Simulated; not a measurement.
# Pr3Mg3Pt3, r2SCAN: a self-consistent calculation at fixed positions

Program: an electronic-structure code (development build), plane waves with its own PAW datasets. The cell is a slab in vacuum. It was generated, and needn't be a real material.

## Input

Lengths are in Å, energies in eV and positions fractional. Keys for the starting density, mixing and convergence are left out.

```yaml
crystal:
  lattice:
    - [12.594763, 0.0, 0.0]
    - [0.040684, -3.963396, 0.0]
    - [0.0, 0.0, 13.812383]
  atoms:
    - { symbol: Pr, position: [0.448424, 0.977313, 0.231464] }
    - { symbol: Pr, position: [0.651342, 0.99569, 0.030589] }
    - { symbol: Pr, position: [0.862545, 0.996004, 0.229033] }
    - { symbol: Mg, position: [0.276086, 0.495304, 0.142379] }
    - { symbol: Mg, position: [0.652821, 0.502678, 0.214918] }
    - { symbol: Mg, position: [0.038802, 0.505852, 0.145794] }
    - { symbol: Pt, position: [0.14973, 0.027576, 0.075639] }
    - { symbol: Pt, position: [0.815565, 0.493776, 0.075001] }
    - { symbol: Pt, position: [0.485723, 0.500967, 0.073826] }
kpoints:
  mp_grid: { grid: [2, 5, 1], shift: [0.0, 0.0, 0.0] }
magnetization:
  spin_polarized: false
scf:
  occupations: { method: fermi_dirac }
  lower_state_search: standard
hamiltonian:
  pseudopotentials: { kind: paw }
  xc: r2scan
basis:
  ecutwfc: 500
```

## Result

- Free energy: -64230.3511 eV per cell, -7136.7057 eV per atom (its zero depends on the PAW datasets)
- Energy extrapolated to zero smearing: -64229.7756 eV per cell
- Valence electrons: 123
- k-points at the start of the run: 6
- Spin: not polarised

Electrons near each atom are the smooth valence density's integral over a sphere (radii in Å: Pr 1.40, Mg 1.40, Pt 1.40). The spheres may overlap, only waves up to 11 Å⁻¹ are summed, and the values aren't ionic charges.

| Atom | Electrons |
|---|---|
| Pr 1 | 10.43 |
| Pr 2 | 10.45 |
| Pr 3 | 10.42 |
| Mg 4 | 8.99 |
| Mg 5 | 8.99 |
| Mg 6 | 9.03 |
| Pt 7 | 16.92 |
| Pt 8 | 16.98 |
| Pt 9 | 16.98 |

Long-wave Fourier components of the smooth valence density, as the integral over the cell of the density times exp(-iG·r), in electrons:

| h k l | d, Å | Re | Im |
|---|---|---|---|
| 0 0 1 | 13.812 | 76.6 | -75.7 |
| 1 0 0 | 12.594 | -8.55 | 11.7 |
| 1 0 1 | 9.306 | 2.01 | 8.71 |
| 1 0 -1 | 9.306 | -9.23 | 0.75 |
| 0 0 2 | 6.906 | 5.34 | -70.9 |
| 2 0 0 | 6.297 | -0.45 | -3.91 |
| 1 0 2 | 6.056 | -2.84 | -2.57 |
| 1 0 -2 | 6.056 | 2.75 | 1.43 |
| 2 0 1 | 5.730 | 0.54 | -12.1 |
| 2 0 -1 | 5.730 | -7.37 | -7.81 |
| 2 0 2 | 4.653 | -10.2 | -12.0 |
| 2 0 -2 | 4.653 | -0.81 | -15.5 |
| 0 0 3 | 4.604 | -12.9 | -31.6 |
| 1 0 3 | 4.324 | -16.0 | 3.43 |

This state isn't known to be the ground state. Spin polarisation was switched off, and a magnetic state may lie much lower.
